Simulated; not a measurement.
# LaPt2Si2, PBE: a self-consistent calculation at fixed positions

Program: an electronic-structure code (development build), plane waves with its own PAW datasets. The cell is a known structure type with other elements put in, at an estimated volume. It was generated, and needn't be a real material.

## Input

Lengths are in Å, energies in eV and positions fractional. Keys for the starting density, mixing and convergence are left out.

```yaml
crystal:
  lattice:
    - [0.0, 4.266021, 0.0]
    - [4.266021, 0.0, 0.0]
    - [2.133011, 2.133011, -4.998447]
  atoms:
    - { symbol: La, position: [0.0, 0.0, 0.0] }
    - { symbol: Pt, position: [0.75, 0.25, 0.5] }
    - { symbol: Pt, position: [0.25, 0.75, 0.5] }
    - { symbol: Si, position: [0.375, 0.375, 0.25] }
    - { symbol: Si, position: [0.625, 0.625, 0.75] }
kpoints:
  mp_grid: { grid: [5, 5, 4], shift: [0.5, 0.5, 0.0] }
magnetization:
  spin_polarized: false
scf:
  occupations: { method: fermi_dirac }
  lower_state_search: "off"
hamiltonian:
  pseudopotentials: { kind: paw }
  xc: pbe
basis:
  ecutwfc: 420
```

## Result

- Free energy: -32572.8915 eV per cell, -6514.5783 eV per atom (its zero depends on the PAW datasets)
- Energy extrapolated to zero smearing: -32572.8334 eV per cell
- Valence electrons: 55
- k-points at the start of the run: 33
- Spin: not polarised

Electrons near each atom are the smooth valence density's integral over a sphere (radii in Å: La 1.40, Pt 1.40, Si 1.40). The spheres may overlap, only waves up to 11 Å⁻¹ are summed, and the values aren't ionic charges.

| Atom | Electrons |
|---|---|
| La 1 | 8.24 |
| Pt 2 | 17.20 |
| Pt 3 | 17.20 |
| Si 4 | 3.72 |
| Si 5 | 3.72 |

Long-wave Fourier components of the smooth valence density, as its integral over the cell times exp(-iG·r), in electrons:

| h k l | d, Å | Re | Im |
|---|---|---|---|
| 0 0 1 | 4.998 | -22.3 | 0.00 |
| 0 1 0 | 3.924 | 3.15 | 0.00 |
| 0 1 1 | 3.924 | 3.15 | 0.00 |
| 1 0 0 | 3.924 | 3.15 | 0.00 |
| 1 0 1 | 3.924 | 3.15 | 0.00 |
| 1 1 1 | 3.017 | -15.7 | 0.00 |
| 1 -1 0 | 3.017 | -15.7 | 0.00 |
| 0 1 -1 | 2.626 | 3.98 | 0.00 |
| 1 0 -1 | 2.626 | 3.98 | 0.00 |
| 0 1 2 | 2.626 | 3.99 | 0.00 |
| 1 0 2 | 2.626 | 3.99 | 0.00 |
| 1 1 0 | 2.583 | 21.5 | 0.00 |
| 1 1 2 | 2.583 | 21.5 | 0.00 |
| 1 -1 1 | 2.583 | 21.5 | 0.00 |

This state isn't known to be the ground state.
